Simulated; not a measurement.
# Au4I2Bi2Sr2, PBE0: a self-consistent calculation at fixed positions

Program: an electronic-structure code (development build), plane waves with its own PAW datasets. The cell is a known structure type with other elements put in, at an estimated volume. It was generated, and needn't be a real material.

## Input

Lengths are in Å, energies in eV and positions fractional. Keys for the starting density, mixing and convergence are left out.

```yaml
crystal:
  lattice:
    - [6.266603, 0.0, 0.0]
    - [3.133302, -7.263177, 0.0]
    - [0.0, 0.0, -6.030409]
  atoms:
    - { symbol: Au, position: [0.251, 0.0, 0.0] }
    - { symbol: Au, position: [0.749, 0.0, 0.5] }
    - { symbol: Au, position: [0.749, 0.0, 0.0] }
    - { symbol: Au, position: [0.251, 0.0, 0.5] }
    - { symbol: I, position: [0.748, 0.504, 0.75] }
    - { symbol: I, position: [0.252, 0.496, 0.25] }
    - { symbol: Bi, position: [0.0689, 0.8622, 0.75] }
    - { symbol: Bi, position: [0.9311, 0.1378, 0.25] }
    - { symbol: Sr, position: [0.3971, 0.2058, 0.75] }
    - { symbol: Sr, position: [0.6029, 0.7942, 0.25] }
kpoints:
  mp_grid: { grid: [2, 2, 2], shift: [0, 0, 0] }
magnetization:
  spin_polarized: false
scf:
  occupations: { method: cold, width: 0.0408 }
hamiltonian:
  pseudopotentials: { kind: paw }
  xc: pbe0
basis:
  ecutwfc: 420
```

## Result

The hybrid ran on the mesh above. Its free energy and density were then corrected to a 3×3×3 mesh, by adding the change that a PBE run showed between the two meshes.

- Free energy: -99511.5774 eV per cell, -9951.1577 eV per atom (its zero depends on the PAW datasets)
- Valence electrons: 160
- k-points at the start of the run: 6
- Spin: not polarised

Electrons near each atom are the smooth valence density's integral over a sphere (radii in Å: Au 1.40, I 1.40, Bi 1.40, Sr 1.40). The spheres may overlap, only waves up to 11 Å⁻¹ are summed, and the values aren't ionic charges.

| Atom | Electrons |
|---|---|
| Au 1 | 18.44 |
| Au 2 | 18.44 |
| Au 3 | 18.44 |
| Au 4 | 18.44 |
| I 5 | 15.10 |
| I 6 | 15.10 |
| Bi 7 | 13.55 |
| Bi 8 | 13.55 |
| Sr 9 | 8.37 |
| Sr 10 | 8.37 |

Long-wave Fourier components of the smooth valence density, as its integral over the cell times exp(-iG·r), in electrons:

| h k l | d, Å | Re | Im |
|---|---|---|---|
| 0 1 0 | 7.263 | 60.3 | 0.00 |
| 1 0 0 | 5.754 | 9.05 | 0.00 |
| 1 1 0 | 5.754 | 9.05 | 0.00 |
| 0 1 1 | 4.640 | -4.57 | 0.00 |
| 0 1 -1 | 4.640 | 4.57 | 0.00 |
| 1 0 1 | 4.163 | -9.29 | 0.00 |
| 1 0 -1 | 4.163 | 9.29 | 0.00 |
| 1 1 1 | 4.163 | 9.29 | 0.00 |
| 1 1 -1 | 4.163 | -9.29 | 0.00 |
| 1 -1 0 | 3.832 | 9.84 | 0.00 |
| 1 2 0 | 3.832 | 9.84 | 0.00 |
| 0 2 0 | 3.632 | 65.3 | 0.00 |
| 1 -1 1 | 3.234 | 47.3 | 0.00 |
| 1 -1 -1 | 3.234 | -47.3 | 0.00 |

This state isn't known to be the ground state.
